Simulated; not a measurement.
# Ta6Au2, a composed functional: a self-consistent calculation at fixed positions

Program: an electronic-structure code (development build), plane waves with its own PAW datasets. The cell matches entry 1510309 of the Crystallography Open Database, at 0.996 times its volume per atom.

## Input

Lengths are in Å, energies in eV and positions fractional. Keys for the starting density, mixing and convergence are left out.

```yaml
crystal:
  lattice:
    - [5.212855, 0.0, 0.0]
    - [0.0, 5.212855, 0.0]
    - [0.0, 0.0, 5.212855]
  atoms:
    - { symbol: Ta, position: [0.25, 0.0, 0.5] }
    - { symbol: Ta, position: [0.5, 0.75, 0.0] }
    - { symbol: Ta, position: [0.75, 0.0, 0.5] }
    - { symbol: Ta, position: [0.5, 0.25, 0.0] }
    - { symbol: Ta, position: [0.0, 0.5, 0.75] }
    - { symbol: Ta, position: [0.0, 0.5, 0.25] }
    - { symbol: Au, position: [0.0, 0.0, 0.0] }
    - { symbol: Au, position: [0.5, 0.5, 0.5] }
kpoints:
  mp_grid: { grid: [4, 4, 4], shift: [0.5, 0.5, 0.5] }
magnetization:
  spin_polarized: false
scf:
  occupations: { method: fermi_dirac }
  lower_state_search: "off"
hamiltonian:
  pseudopotentials: { kind: paw }
  xc: { exchange: rpbe, correlation: none }
basis:
  ecutwfc: 420
```

## Result

- Free energy: -85007.3027 eV per cell, -10625.9128 eV per atom (its zero depends on the PAW datasets)
- Energy extrapolated to zero smearing: -85007.1332 eV per cell
- Valence electrons: 116
- k-points at the start of the run: 4
- Spin: not polarised

Electrons near each atom are the smooth valence density's integral over a sphere (radii in Å: Ta 1.40, Au 1.40). The spheres may overlap, only waves up to 11 Å⁻¹ are summed, and the values aren't ionic charges.

| Atom | Electrons |
|---|---|
| Ta 1 | 11.33 |
| Ta 2 | 11.33 |
| Ta 3 | 11.33 |
| Ta 4 | 11.33 |
| Ta 5 | 11.33 |
| Ta 6 | 11.33 |
| Au 7 | 18.16 |
| Au 8 | 18.16 |

Long-wave Fourier components of the smooth valence density, as its integral over the cell times exp(-iG·r), in electrons:

| h k l | d, Å | Re | Im |
|---|---|---|---|
| 0 1 1 | 3.686 | 11.0 | 0.00 |
| 0 1 -1 | 3.686 | 11.0 | 0.00 |
| 1 0 1 | 3.686 | 11.0 | 0.00 |
| 1 0 -1 | 3.686 | 11.0 | 0.00 |
| 1 1 0 | 3.686 | 11.0 | 0.00 |
| 1 -1 0 | 3.686 | 11.0 | 0.00 |
| 0 0 2 | 2.606 | 31.5 | 0.00 |
| 0 2 0 | 2.606 | 31.5 | 0.00 |
| 2 0 0 | 2.606 | 31.5 | 0.00 |
| 0 1 2 | 2.331 | 18.1 | 0.00 |
| 0 1 -2 | 2.331 | 18.1 | 0.00 |
| 0 2 1 | 2.331 | -18.1 | 0.00 |
| 0 2 -1 | 2.331 | -18.1 | 0.00 |
| 1 0 2 | 2.331 | -18.1 | 0.00 |

This state isn't known to be the ground state.
